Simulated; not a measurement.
# Y2Ge2Al2, r2SCAN: a self-consistent calculation at fixed positions

Program: an electronic-structure code (development build), plane waves with its own PAW datasets. The cell is strained, with displaced atoms. It was generated, and needn't be a real material.

## Input

Lengths are in Å, energies in eV and positions fractional. Keys for the starting density, mixing and convergence are left out.

```yaml
crystal:
  lattice:
    - [3.889885, 0.014316, 0.001896]
    - [1.926493, -5.36301, -0.044087]
    - [-0.002699, -0.049734, -5.690662]
  atoms:
    - { symbol: "Y", position: [0.273249, 0.385945, 0.773312] }
    - { symbol: "Y", position: [0.6991, 0.605905, 0.267712] }
    - { symbol: Ge, position: [0.630913, 0.796622, 0.769352] }
    - { symbol: Ge, position: [0.422483, 0.207649, 0.244117] }
    - { symbol: Al, position: [0.99115, 0.969511, 0.9972] }
    - { symbol: Al, position: [0.018738, 0.008869, 0.479662] }
kpoints:
  mp_grid: { grid: [5, 4, 3], shift: [0.0, 0.5, 0.0] }
magnetization:
  spin_polarized: false
scf:
  occupations: { method: fermi_dirac, width: 0.0217 }
  lower_state_search: "off"
hamiltonian:
  pseudopotentials: { kind: paw }
  xc: r2scan
basis:
  ecutwfc: 500
```

## Result

- Free energy: -17409.7652 eV per cell, -2901.6275 eV per atom (its zero depends on the PAW datasets)
- Energy extrapolated to zero smearing: -17409.7640 eV per cell
- Valence electrons: 56
- k-points at the start of the run: 30
- Spin: not polarised

Electrons near each atom are the smooth valence density's integral over a sphere (radii in Å: Y 1.40, Ge 1.40, Al 1.40). The spheres may overlap, only waves up to 11 Å⁻¹ are summed, and the values aren't ionic charges.

| Atom | Electrons |
|---|---|
| Y 1 | 8.93 |
| Y 2 | 8.93 |
| Ge 3 | 13.26 |
| Ge 4 | 13.24 |
| Al 5 | 2.26 |
| Al 6 | 2.16 |

Long-wave Fourier components of the smooth valence density, as its integral over the cell times exp(-iG·r), in electrons:

| h k l | d, Å | Re | Im |
|---|---|---|---|
| 0 0 1 | 5.690 | 2.30 | -0.35 |
| 0 1 0 | 5.370 | -2.54 | -0.17 |
| 0 1 1 | 3.939 | -12.3 | 0.44 |
| 0 1 -1 | 3.872 | 12.9 | -0.34 |
| 1 0 0 | 3.666 | -17.9 | 2.55 |
| 1 1 0 | 3.649 | -20.8 | 2.57 |
| 1 0 -1 | 3.091 | 0.48 | -3.45 |
| 1 1 1 | 3.079 | 0.51 | -1.98 |
| 1 0 1 | 3.072 | -2.65 | 2.36 |
| 1 1 -1 | 3.065 | -3.65 | 4.41 |
| 0 0 2 | 2.845 | -27.3 | 4.22 |
| 0 2 0 | 2.685 | -13.3 | 0.57 |
| 1 -1 0 | 2.643 | 14.1 | -0.65 |
| 1 2 0 | 2.625 | 14.5 | -0.07 |

This state isn't known to be the ground state.
